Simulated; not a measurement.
# Bi2Hf3S2, a composed functional: a self-consistent calculation at fixed positions

Program: an electronic-structure code (development build), plane waves with its own PAW datasets. The cell is a known structure type with other elements put in, then strained and with its atoms displaced. It was generated, and needn't be a real material.

## Input

Lengths are in Å, energies in eV and positions fractional. Keys for the starting density, mixing and convergence are left out.

```yaml
crystal:
  lattice:
    - [3.023041, -1.744378, -4.891815]
    - [-0.008285, 3.504925, -4.902602]
    - [2.985014, 1.712856, 4.879673]
  atoms:
    - { symbol: Bi, position: [0.985645, 0.016639, 0.993244] }
    - { symbol: Bi, position: [0.491401, 0.498311, 0.490137] }
    - { symbol: Hf, position: [0.503703, 0.989245, 0.49361] }
    - { symbol: Hf, position: [0.009831, 0.508972, 0.510107] }
    - { symbol: Hf, position: [0.008204, 0.98328, 0.478055] }
    - { symbol: S, position: [0.269682, 0.290363, 0.851406] }
    - { symbol: S, position: [0.741292, 0.705772, 0.149967] }
kpoints:
  mp_grid: { grid: [4, 4, 4], shift: [0.0, 0.0, 0.0] }
magnetization:
  spin_polarized: false
scf:
  occupations: { method: fermi_dirac, width: 0.0282 }
  lower_state_search: "off"
hamiltonian:
  pseudopotentials: { kind: paw }
  xc:
    exchange: { pbe: { weight: 1.0, kappa: 0.955, mu: 0.2075 } }
    correlation: pbesol
basis:
  ecutwfc: 420
```

## Result

- Free energy: -73770.5437 eV per cell, -10538.6491 eV per atom (its zero depends on the PAW datasets)
- Energy extrapolated to zero smearing: -73770.5388 eV per cell
- Valence electrons: 120
- k-points at the start of the run: 36
- Spin: not polarised

Electrons near each atom are the smooth valence density's integral over a sphere (radii in Å: Bi 1.40, Hf 1.40, S 1.32). The spheres may overlap, only waves up to 11 Å⁻¹ are summed, and the values aren't ionic charges.

| Atom | Electrons |
|---|---|
| Bi 1 | 13.06 |
| Bi 2 | 13.04 |
| Hf 3 | 24.21 |
| Hf 4 | 24.30 |
| Hf 5 | 24.33 |
| S 6 | 5.53 |
| S 7 | 5.62 |

Long-wave Fourier components of the smooth valence density, as its integral over the cell times exp(-iG·r), in electrons:

| h k l | d, Å | Re | Im |
|---|---|---|---|
| 0 1 0 | 4.939 | 19.5 | 3.70 |
| 1 0 0 | 4.930 | 21.1 | -1.54 |
| 1 1 -1 | 4.891 | 19.5 | 0.10 |
| 0 0 1 | 4.880 | -60.1 | -2.73 |
| 0 1 -1 | 4.260 | -7.28 | -1.98 |
| 1 1 0 | 4.249 | -7.08 | 3.36 |
| 1 0 -1 | 4.247 | -6.25 | 3.22 |
| 1 -1 0 | 3.031 | 3.60 | 0.58 |
| 1 2 -1 | 3.013 | 3.82 | 1.61 |
| 2 1 -1 | 3.005 | 3.78 | 1.09 |
| 1 0 1 | 3.004 | 2.41 | 2.78 |
| 0 1 1 | 3.003 | 2.18 | -8.07 |
| 1 1 -2 | 2.986 | 1.13 | -4.64 |
| 0 2 -1 | 2.580 | -47.0 | -3.25 |

This state isn't known to be the ground state.
